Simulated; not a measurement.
# Pr2Lu2Se6, PBE: a self-consistent calculation at fixed positions

Program: an electronic-structure code (development build), plane waves with its own PAW datasets. The cell is strained, with displaced atoms. It was generated, and needn't be a real material.

## Input

Lengths are in Å, energies in eV and positions fractional. Keys for the starting density, mixing and convergence are left out.

```yaml
crystal:
  lattice:
    - [3.955044, 0.07469, -0.093289]
    - [1.856346, -6.283012, 0.034352]
    - [0.229776, 0.122966, -9.429684]
  atoms:
    - { symbol: Pr, position: [0.680143, 0.521073, 0.748798] }
    - { symbol: Pr, position: [0.288148, 0.474325, 0.233327] }
    - { symbol: Lu, position: [0.965648, 0.991444, 0.00592] }
    - { symbol: Lu, position: [0.928589, 0.029104, 0.497243] }
    - { symbol: Se, position: [0.299673, 0.301576, 0.946569] }
    - { symbol: Se, position: [0.605413, 0.744817, 0.432682] }
    - { symbol: Se, position: [0.634697, 0.701438, 0.074105] }
    - { symbol: Se, position: [0.371399, 0.271056, 0.552304] }
    - { symbol: Se, position: [0.033568, 0.796157, 0.738883] }
    - { symbol: Se, position: [0.924607, 0.184623, 0.243025] }
kpoints:
  mp_grid: { grid: [5, 3, 2], shift: [0.5, 0.5, 0.5] }
magnetization:
  spin_polarized: false
scf:
  occupations: { method: fermi_dirac }
  lower_state_search: "off"
hamiltonian:
  pseudopotentials: { kind: paw }
  xc: pbe
basis:
  ecutwfc: 420
```

## Result

- Free energy: -76163.0585 eV per cell, -7616.3058 eV per atom (its zero depends on the PAW datasets)
- Energy extrapolated to zero smearing: -76162.5810 eV per cell
- Valence electrons: 172
- k-points at the start of the run: 15
- Spin: not polarised

Electrons near each atom are the smooth valence density's integral over a sphere (radii in Å: Pr 1.40, Lu 1.40, Se 1.40). The spheres may overlap, only waves up to 11 Å⁻¹ are summed, and the values aren't ionic charges.

| Atom | Electrons |
|---|---|
| Pr 1 | 10.54 |
| Pr 2 | 10.55 |
| Lu 3 | 22.97 |
| Lu 4 | 23.21 |
| Se 5 | 15.17 |
| Se 6 | 15.13 |
| Se 7 | 15.21 |
| Se 8 | 15.31 |
| Se 9 | 15.34 |
| Se 10 | 15.42 |

Long-wave Fourier components of the smooth valence density, as its integral over the cell times exp(-iG·r), in electrons:

| h k l | d, Å | Re | Im |
|---|---|---|---|
| 0 0 1 | 9.419 | 0.37 | -4.44 |
| 0 1 0 | 6.316 | 22.6 | -2.34 |
| 0 1 -1 | 5.306 | 1.96 | 6.00 |
| 0 1 1 | 5.187 | -14.8 | 0.30 |
| 0 0 2 | 4.710 | 35.7 | -6.45 |
| 0 1 -2 | 3.821 | 36.8 | -7.64 |
| 1 0 0 | 3.810 | 24.0 | 11.3 |
| 0 1 2 | 3.732 | 37.5 | -5.22 |
| 1 1 0 | 3.730 | 23.8 | 9.92 |
| 1 0 1 | 3.599 | 16.0 | -3.48 |
| 1 1 1 | 3.514 | -19.7 | -5.71 |
| 1 0 -1 | 3.469 | -2.47 | -8.03 |
| 1 1 -1 | 3.425 | 17.5 | 0.23 |
| 0 2 0 | 3.158 | -12.0 | -3.67 |

This state isn't known to be the ground state.
